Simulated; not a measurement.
# SbBi3, a composed functional: a self-consistent calculation at fixed positions

Program: an electronic-structure code (development build), plane waves with its own PAW datasets. The cell is a known structure type with other elements put in, then strained and with its atoms displaced. It was generated, and needn't be a real material.

## Input

Lengths are in Å, energies in eV and positions fractional. Keys for the starting density, mixing and convergence are left out.

```yaml
crystal:
  lattice:
    - [4.895176, 0.074159, 0.049587]
    - [0.074159, 4.876094, 0.020765]
    - [0.049587, 0.020765, 4.886658]
  atoms:
    - { symbol: Sb, position: [0.965584, 0.986374, 0.032637] }
    - { symbol: Bi, position: [0.996518, 0.548876, 0.521299] }
    - { symbol: Bi, position: [0.521012, 0.088811, 0.489543] }
    - { symbol: Bi, position: [0.406404, 0.554678, 0.999611] }
kpoints:
  mp_grid: { grid: [2, 2, 2], shift: [0, 0, 0] }
magnetization:
  spin_polarized: false
scf:
  occupations: { method: fermi_dirac }
hamiltonian:
  pseudopotentials: { kind: paw }
  xc: { preset: r2scan0, exx: 0.098 }
basis:
  ecutwfc: 500
```

## Result

The hybrid ran on the mesh above. Its free energy and density were then corrected to a 4×4×4 mesh, by adding the change that an r2SCAN run showed between the two meshes.

- Free energy: -43727.9228 eV per cell, -10931.9807 eV per atom (its zero depends on the PAW datasets)
- Valence electrons: 60
- k-points at the start of the run: 8
- Spin: not polarised

Electrons near each atom are the smooth valence density's integral over a sphere (radii in Å: Sb 1.40, Bi 1.40). The spheres may overlap, only waves up to 11 Å⁻¹ are summed, and the values aren't ionic charges.

| Atom | Electrons |
|---|---|
| Sb 1 | 13.02 |
| Bi 2 | 12.80 |
| Bi 3 | 12.77 |
| Bi 4 | 12.80 |

Long-wave Fourier components of the smooth valence density, as its integral over the cell times exp(-iG·r), in electrons:

| h k l | d, Å | Re | Im |
|---|---|---|---|
| 1 0 0 | 4.893 | 2.24 | -2.02 |
| 0 0 1 | 4.886 | 0.38 | -1.63 |
| 0 1 0 | 4.874 | -0.06 | 2.26 |
| 1 1 0 | 3.506 | 2.55 | 13.6 |
| 1 0 1 | 3.493 | 2.38 | -4.56 |
| 0 1 1 | 3.465 | 1.50 | 2.28 |
| 0 1 -1 | 3.437 | 2.54 | 9.57 |
| 1 0 -1 | 3.423 | 1.42 | -4.10 |
| 1 -1 0 | 3.402 | -1.56 | 1.87 |
| 1 1 1 | 2.876 | 28.7 | -4.78 |
| 1 1 -1 | 2.822 | 27.0 | -0.32 |
| 1 -1 1 | 2.803 | 26.2 | 10.1 |
| 1 -1 -1 | 2.781 | 25.4 | 14.3 |
| 2 0 0 | 2.446 | 20.9 | 7.37 |

This state isn't known to be the ground state.
